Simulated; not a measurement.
# B2Lu, HSE06: a self-consistent calculation at fixed positions

Program: an electronic-structure code (development build), plane waves with its own PAW datasets. The cell is strained, with displaced atoms. It was generated, and needn't be a real material.

## Input

Lengths are in Å, energies in eV and positions fractional. Keys for the starting density, mixing and convergence are left out.

```yaml
crystal:
  lattice:
    - [3.239461, -0.018944, 0.042541]
    - [-1.636137, 2.868682, -0.008928]
    - [0.048597, 0.01628, 3.684417]
  atoms:
    - { symbol: B, position: [0.334059, 0.68767, 0.495983] }
    - { symbol: B, position: [0.664547, 0.335342, 0.490815] }
    - { symbol: Lu, position: [0.997986, 0.98465, 0.000725] }
kpoints:
  mp_grid: { grid: [4, 4, 3], shift: [0, 0, 0] }
magnetization:
  spin_polarized: false
scf:
  occupations: { method: fermi_dirac }
hamiltonian:
  pseudopotentials: { kind: paw }
  xc: hse06
basis:
  ecutwfc: 420
```

## Result

The hybrid ran on the mesh above. Its free energy and density were then corrected to a 6×6×5 mesh, by adding the change that a PBE run showed between the two meshes.

- Free energy: -15046.2284 eV per cell, -5015.4095 eV per atom (its zero depends on the PAW datasets)
- Valence electrons: 31
- k-points at the start of the run: 26
- Spin: not polarised

Electrons near each atom are the smooth valence density's integral over a sphere (radii in Å: B 1.15, Lu 1.40). The spheres may overlap, only waves up to 11 Å⁻¹ are summed, and the values aren't ionic charges.

| Atom | Electrons |
|---|---|
| B 1 | 3.04 |
| B 2 | 3.03 |
| Lu 3 | 23.17 |

Long-wave Fourier components of the smooth valence density, as the integral over the cell of the density times exp(-iG·r), in electrons:

| h k l | d, Å | Re | Im |
|---|---|---|---|
| 0 0 1 | 3.683 | 15.5 | -0.25 |
| 0 1 0 | 2.859 | 15.4 | 1.71 |
| 1 -1 0 | 2.832 | 15.1 | -1.51 |
| 1 0 0 | 2.804 | 15.2 | 0.20 |
| 0 1 1 | 2.268 | 14.7 | 1.27 |
| 1 -1 1 | 2.266 | 14.9 | -1.14 |
| 1 0 1 | 2.261 | 14.9 | 0.16 |
| 0 1 -1 | 2.249 | 14.6 | 1.32 |
| 1 -1 -1 | 2.225 | 14.7 | -1.06 |
| 1 0 -1 | 2.202 | 14.5 | 0.21 |
| 0 0 2 | 1.842 | 12.0 | -0.05 |
| 1 -2 0 | 1.651 | 9.98 | -1.74 |
| 1 1 0 | 1.634 | 9.91 | 1.05 |
| 2 -1 0 | 1.619 | 9.78 | -0.67 |

This state isn't known to be the ground state.
